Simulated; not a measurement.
# Nd2Au6, PBE: a self-consistent calculation at fixed positions

Program: an electronic-structure code (development build), plane waves with its own PAW datasets. The cell is a known structure type with other elements put in, at an estimated volume. It was generated, and needn't be a real material.

## Input

Lengths are in Å, energies in eV and positions fractional. Keys for the starting density, mixing and convergence are left out.

```yaml
crystal:
  lattice:
    - [6.502142, 0.0, 0.0]
    - [0.0, 5.04762252, 0.0]
    - [0.0, 0.0, 5.15129906]
  atoms:
    - { symbol: Nd, position: [0.0, 0.0, 0.655], spin: 3.0 }
    - { symbol: Nd, position: [0.5, 0.5, 0.345], spin: -3.0 }
    - { symbol: Au, position: [0.0, 0.5, 0.345] }
    - { symbol: Au, position: [0.5, 0.0, 0.655] }
    - { symbol: Au, position: [0.25, 0.0, 0.155] }
    - { symbol: Au, position: [0.75, 0.0, 0.155] }
    - { symbol: Au, position: [0.75, 0.5, 0.845] }
    - { symbol: Au, position: [0.25, 0.5, 0.845] }
kpoints:
  mp_grid: { grid: [3, 4, 4], shift: [0.0, 0.5, 0.0] }
magnetization:
  spin_polarized: true
scf:
  occupations: { method: fermi_dirac, width: 0.0556 }
hamiltonian:
  pseudopotentials: { kind: paw }
  xc: pbe
basis:
  ecutwfc: 420
```

## Result

- Free energy: -93562.7684 eV per cell, -11695.3460 eV per atom (its zero depends on the PAW datasets)
- Energy extrapolated to zero smearing: -93562.7324 eV per cell
- Valence electrons: 142
- k-points at the start of the run: 24 (the crystal's symmetry wasn't imposed)
- Spin: collinear
- Total spin moment of the cell: about 0.0 μB

Electrons near each atom are the smooth valence density's integral over a sphere (radii in Å: Nd 1.40, Au 1.40). The spheres may overlap, only waves up to 11 Å⁻¹ are summed, and the values aren't ionic charges. The spin moments are the program's own, from other spheres that don't overlap.

| Atom | Electrons | Spin moment, μB |
|---|---|---|
| Nd 1 | 11.57 | 3.17 |
| Nd 2 | 11.57 | -3.16 |
| Au 3 | 17.82 | 0.00 |
| Au 4 | 17.82 | 0.00 |
| Au 5 | 17.83 | 0.00 |
| Au 6 | 17.83 | 0.00 |
| Au 7 | 17.83 | 0.00 |
| Au 8 | 17.83 | 0.00 |

Long-wave Fourier components of the smooth valence density, as its integral over the cell times exp(-iG·r), in electrons:

| h k l | d, Å | Re | Im |
|---|---|---|---|
| 0 0 1 | 5.151 | 6.20 | 0.00 |
| 1 0 1 | 4.038 | 0.00 | -9.17 |
| 1 0 -1 | 4.038 | 0.00 | 9.17 |
| 1 1 0 | 3.987 | -11.1 | 0.00 |
| 1 -1 0 | 3.987 | -11.1 | 0.00 |
| 0 1 1 | 3.605 | 0.00 | -9.16 |
| 0 1 -1 | 3.605 | 0.00 | 9.16 |
| 2 0 0 | 3.251 | -10.6 | 0.00 |
| 1 1 1 | 3.153 | 5.97 | 0.00 |
| 1 1 -1 | 3.153 | 5.97 | 0.00 |
| 1 -1 1 | 3.153 | 5.97 | 0.00 |
| 1 -1 -1 | 3.153 | 5.97 | 0.00 |
| 2 0 1 | 2.749 | -42.9 | 0.00 |
| 2 0 -1 | 2.749 | -42.9 | 0.00 |

This state isn't known to be the ground state. An open f shell has many self-consistent states, and a run often ends in a higher one.
